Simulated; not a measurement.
# O6Li4Si2, r2SCAN: a self-consistent calculation at fixed positions

Program: an electronic-structure code (development build), plane waves with its own PAW datasets. The cell is disordered. It was generated, and needn't be a real material.

## Input

Lengths are in Å, energies in eV and positions fractional. Keys for the starting density, mixing and convergence are left out.

```yaml
crystal:
  lattice:
    - [4.75277, -0.075571, -0.096242]
    - [0.930869, 5.446361, 0.532206]
    - [0.230177, -0.300084, 5.184338]
  atoms:
    - { symbol: O, position: [0.831987, 0.032886, 0.444666] }
    - { symbol: O, position: [0.829337, 0.794695, 0.690709] }
    - { symbol: O, position: [0.662082, 0.815413, 0.276561] }
    - { symbol: O, position: [0.96511, 0.068709, 0.767869] }
    - { symbol: O, position: [0.834518, 0.537347, 0.437887] }
    - { symbol: O, position: [0.643118, 0.324753, 0.754136] }
    - { symbol: Li, position: [0.227868, 0.716868, 0.396292] }
    - { symbol: Li, position: [0.4341, 0.752553, 0.917852] }
    - { symbol: Li, position: [0.588256, 0.330873, 0.18447] }
    - { symbol: Li, position: [0.091022, 0.438715, 0.794145] }
    - { symbol: Si, position: [0.1325, 0.138187, 0.173908] }
    - { symbol: Si, position: [0.400953, 0.092647, 0.56897] }
kpoints:
  mp_grid: { grid: [4, 4, 4], shift: [0.5, 0.5, 0.0] }
magnetization:
  spin_polarized: false
scf:
  occupations: { method: fermi_dirac, width: 0.0834 }
  lower_state_search: "off"
hamiltonian:
  pseudopotentials: { kind: paw }
  xc: r2scan
basis:
  ecutwfc: 500
```

## Result

- Free energy: -5491.7906 eV per cell, -457.6492 eV per atom (its zero depends on the PAW datasets)
- Energy extrapolated to zero smearing: -5491.7431 eV per cell
- Valence electrons: 56
- k-points at the start of the run: 32
- Spin: not polarised

Electrons near each atom are the smooth valence density's integral over a sphere (radii in Å: O 0.95, Li 1.40, Si 1.40). The spheres may overlap, only waves up to 11 Å⁻¹ are summed, and the values aren't ionic charges.

| Atom | Electrons |
|---|---|
| O 1 | 5.52 |
| O 2 | 5.42 |
| O 3 | 5.41 |
| O 4 | 5.42 |
| O 5 | 5.37 |
| O 6 | 5.46 |
| Li 7 | 2.77 |
| Li 8 | 2.71 |
| Li 9 | 2.86 |
| Li 10 | 2.86 |
| Si 11 | 3.18 |
| Si 12 | 3.21 |

Long-wave Fourier components of the smooth valence density, as the integral over the cell of the density times exp(-iG·r), in electrons:

| h k l | d, Å | Re | Im |
|---|---|---|---|
| 0 1 0 | 5.483 | 6.19 | 1.44 |
| 0 0 1 | 5.192 | -11.5 | 5.22 |
| 1 0 0 | 4.700 | 4.77 | 17.4 |
| 1 1 0 | 3.864 | 1.47 | 1.05 |
| 0 1 1 | 3.854 | 3.46 | -2.89 |
| 0 1 -1 | 3.691 | -6.66 | -3.98 |
| 1 0 1 | 3.516 | -6.17 | -3.11 |
| 1 0 -1 | 3.453 | -3.65 | -13.3 |
| 1 -1 0 | 3.331 | 5.89 | 1.29 |
| 1 1 1 | 3.170 | -0.06 | 2.98 |
| 1 1 -1 | 3.035 | 5.39 | -9.13 |
| 1 -1 -1 | 2.821 | -2.47 | -0.40 |
| 1 -1 1 | 2.787 | 1.60 | 3.79 |
| 0 2 0 | 2.741 | -1.66 | 2.99 |

This state isn't known to be the ground state.
